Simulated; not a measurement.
# Pb2I2F2, HSE06: a self-consistent calculation at fixed positions

Program: an electronic-structure code (development build), plane waves with its own PAW datasets. The cell matches entry 2200401 of the Crystallography Open Database, at 0.980 times its volume per atom.

## Input

Lengths are in Å, energies in eV and positions fractional. Keys for the starting density, mixing and convergence are left out.

```yaml
crystal:
  lattice:
    - [4.208295, 0.0, 0.0]
    - [0.0, 4.208295, 0.0]
    - [0.0, 0.0, 8.739556]
  atoms:
    - { symbol: Pb, position: [0.25, 0.25, 0.16392] }
    - { symbol: Pb, position: [0.75, 0.75, 0.83608] }
    - { symbol: I, position: [0.25, 0.25, 0.66297] }
    - { symbol: I, position: [0.75, 0.75, 0.33703] }
    - { symbol: F, position: [0.75, 0.25, 0.0] }
    - { symbol: F, position: [0.25, 0.75, 0.0] }
kpoints:
  mp_grid: { grid: [3, 3, 1], shift: [0, 0, 0] }
magnetization:
  spin_polarized: false
scf:
  occupations: { method: fermi_dirac, width: 0.0293 }
hamiltonian:
  pseudopotentials: { kind: paw }
  xc: hse06
basis:
  ecutwfc: 420
```

## Result

The hybrid ran on the mesh above. Its free energy and density were then corrected to a 4×4×2 mesh, by adding the change that a PBE run showed between the two meshes.

- Free energy: -40474.8800 eV per cell, -6745.8133 eV per atom (its zero depends on the PAW datasets)
- Valence electrons: 76
- k-points at the start of the run: 3
- Spin: not polarised

Electrons near each atom are the smooth valence density's integral over a sphere (radii in Å: Pb 1.40, I 1.40, F 0.96). The spheres may overlap, only waves up to 11 Å⁻¹ are summed, and the values aren't ionic charges.

| Atom | Electrons |
|---|---|
| Pb 1 | 11.73 |
| Pb 2 | 11.73 |
| I 3 | 15.11 |
| I 4 | 15.11 |
| F 5 | 6.72 |
| F 6 | 6.72 |

Long-wave Fourier components of the smooth valence density, as its integral over the cell times exp(-iG·r), in electrons:

| h k l | d, Å | Re | Im |
|---|---|---|---|
| 0 0 1 | 8.740 | 10.2 | 0.00 |
| 0 0 2 | 4.370 | -8.76 | 0.00 |
| 0 1 1 | 3.792 | 5.13 | 0.00 |
| 0 1 -1 | 3.792 | -5.13 | 0.00 |
| 1 0 1 | 3.792 | 5.13 | 0.00 |
| 1 0 -1 | 3.792 | -5.13 | 0.00 |
| 0 1 2 | 3.031 | -31.4 | 0.00 |
| 0 1 -2 | 3.031 | 31.4 | 0.00 |
| 1 0 2 | 3.031 | -31.4 | 0.00 |
| 1 0 -2 | 3.031 | 31.4 | 0.00 |
| 1 1 0 | 2.976 | -23.8 | 0.00 |
| 1 -1 0 | 2.976 | 23.8 | 0.00 |
| 0 0 3 | 2.913 | 16.0 | 0.00 |
| 1 1 1 | 2.817 | 13.4 | 0.00 |

This state isn't known to be the ground state.
